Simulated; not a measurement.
# Mg4Ge4Ba2, PBE: a self-consistent calculation at fixed positions

Program: an electronic-structure code (development build), plane waves with its own PAW datasets. The cell is strained, with displaced atoms. It was generated, and needn't be a real material.

## Input

Lengths are in Å, energies in eV and positions fractional. Keys for the starting density, mixing and convergence are left out.

```yaml
crystal:
  lattice:
    - [-2.281812, 2.334073, 5.606331]
    - [4.791271, 0.021079, 0.085143]
    - [2.323969, 6.776156, -5.495776]
  atoms:
    - { symbol: Mg, position: [0.106713, 0.249479, 0.624461] }
    - { symbol: Mg, position: [0.627293, 0.234216, 0.125523] }
    - { symbol: Mg, position: [0.380577, 0.728813, 0.882706] }
    - { symbol: Mg, position: [0.867531, 0.723341, 0.366525] }
    - { symbol: Ge, position: [0.063906, 0.388558, 0.297412] }
    - { symbol: Ge, position: [0.61175, 0.418759, 0.79955] }
    - { symbol: Ge, position: [0.403984, 0.640325, 0.17715] }
    - { symbol: Ge, position: [0.898018, 0.603192, 0.708822] }
    - { symbol: Ba, position: [0.009934, 0.001738, 0.006957] }
    - { symbol: Ba, position: [0.494718, 0.961585, 0.519156] }
kpoints:
  mp_grid: { grid: [3, 4, 2], shift: [0.0, 0.0, 0.5] }
magnetization:
  spin_polarized: false
scf:
  occupations: { method: fermi_dirac }
  lower_state_search: "off"
hamiltonian:
  pseudopotentials: { kind: paw }
  xc: pbe
basis:
  ecutwfc: 420
```

## Result

- Free energy: -36777.6368 eV per cell, -3677.7637 eV per atom (its zero depends on the PAW datasets)
- Energy extrapolated to zero smearing: -36777.5772 eV per cell
- Valence electrons: 116
- k-points at the start of the run: 12
- Spin: not polarised

Electrons near each atom are the smooth valence density's integral over a sphere (radii in Å: Mg 1.40, Ge 1.40, Ba 1.40). The spheres may overlap, only waves up to 11 Å⁻¹ are summed, and the values aren't ionic charges.

| Atom | Electrons |
|---|---|
| Mg 1 | 8.88 |
| Mg 2 | 8.98 |
| Mg 3 | 8.98 |
| Mg 4 | 8.93 |
| Ge 5 | 12.97 |
| Ge 6 | 13.22 |
| Ge 7 | 12.97 |
| Ge 8 | 13.20 |
| Ba 9 | 7.40 |
| Ba 10 | 7.41 |

Long-wave Fourier components of the smooth valence density, as the integral over the cell of the density times exp(-iG·r), in electrons:

| h k l | d, Å | Re | Im |
|---|---|---|---|
| 0 0 1 | 8.372 | 3.34 | 0.77 |
| 1 0 0 | 5.854 | 1.94 | 4.25 |
| 1 0 -1 | 5.617 | -8.62 | 0.03 |
| 0 1 0 | 4.464 | -25.9 | 4.03 |
| 1 -1 -1 | 4.349 | -23.4 | -3.91 |
| 1 0 1 | 4.256 | -25.7 | -3.20 |
| 0 1 1 | 4.212 | -0.61 | -1.40 |
| 0 0 2 | 4.186 | -24.8 | -3.50 |
| 1 -1 0 | 4.136 | -4.19 | 2.27 |
| 1 0 -2 | 3.993 | -1.46 | -9.25 |
| 0 1 -1 | 3.712 | -0.40 | 5.10 |
| 1 -1 -2 | 3.632 | -2.73 | 2.32 |
| 0 1 2 | 3.314 | 19.4 | -4.49 |
| 1 -1 1 | 3.286 | 18.3 | 6.14 |

This state isn't known to be the ground state.
